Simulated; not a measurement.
# Re4Si4, a composed functional: a self-consistent calculation at fixed positions

Program: an electronic-structure code (development build), plane waves with its own PAW datasets. The cell is strained, with displaced atoms. It was generated, and needn't be a real material.

## Input

Lengths are in Å, energies in eV and positions fractional. Keys for the starting density, mixing and convergence are left out.

```yaml
crystal:
  lattice:
    - [4.758403, 0.03538, -0.095663]
    - [0.03538, 4.837881, 0.081604]
    - [-0.095663, 0.081604, 4.906383]
  atoms:
    - { symbol: Re, position: [0.147251, 0.151143, 0.146995] }
    - { symbol: Re, position: [0.395542, 0.90165, 0.63942] }
    - { symbol: Re, position: [0.614124, 0.386066, 0.832953] }
    - { symbol: Re, position: [0.830332, 0.711128, 0.327919] }
    - { symbol: Si, position: [0.806216, 0.814036, 0.855281] }
    - { symbol: Si, position: [0.708438, 0.133802, 0.380326] }
    - { symbol: Si, position: [0.397819, 0.610334, 0.220282] }
    - { symbol: Si, position: [0.140579, 0.342972, 0.684244] }
kpoints:
  mp_grid: { grid: [4, 4, 4], shift: [0.0, 0.0, 0.5] }
magnetization:
  spin_polarized: false
scf:
  occupations: { method: fermi_dirac }
  lower_state_search: "off"
hamiltonian:
  pseudopotentials: { kind: paw }
  xc: { exchange: { rpbe: 0.54, b88: 0.46 }, correlation: pbe }
basis:
  ecutwfc: 420
```

## Result

- Free energy: -46122.1798 eV per cell, -5765.2725 eV per atom (its zero depends on the PAW datasets)
- Energy extrapolated to zero smearing: -46122.0915 eV per cell
- Valence electrons: 76
- k-points at the start of the run: 32
- Spin: not polarised

Electrons near each atom are the smooth valence density's integral over a sphere (radii in Å: Re 1.40, Si 1.40). The spheres may overlap, only waves up to 11 Å⁻¹ are summed, and the values aren't ionic charges.

| Atom | Electrons |
|---|---|
| Re 1 | 13.80 |
| Re 2 | 14.14 |
| Re 3 | 14.03 |
| Re 4 | 14.32 |
| Si 5 | 4.34 |
| Si 6 | 4.44 |
| Si 7 | 4.10 |
| Si 8 | 3.92 |

Long-wave Fourier components of the smooth valence density, as the integral over the cell of the density times exp(-iG·r), in electrons:

| h k l | d, Å | Re | Im |
|---|---|---|---|
| 0 0 1 | 4.901 | -0.92 | -0.44 |
| 0 1 0 | 4.835 | 4.11 | 0.96 |
| 1 0 0 | 4.755 | -5.65 | 2.82 |
| 0 1 1 | 3.502 | -1.02 | -15.8 |
| 1 0 -1 | 3.483 | 2.16 | 16.3 |
| 1 1 0 | 3.417 | -5.69 | -13.5 |
| 0 1 -1 | 3.385 | -7.77 | -10.5 |
| 1 -1 0 | 3.364 | 9.16 | -12.0 |
| 1 0 1 | 3.347 | 2.98 | -19.0 |
| 1 -1 -1 | 2.843 | 5.87 | 13.5 |
| 1 1 -1 | 2.809 | 5.46 | -11.6 |
| 1 1 1 | 2.797 | 8.72 | 9.93 |
| 1 -1 1 | 2.709 | 10.6 | -15.7 |
| 0 0 2 | 2.451 | -10.7 | -1.06 |

This state isn't known to be the ground state.
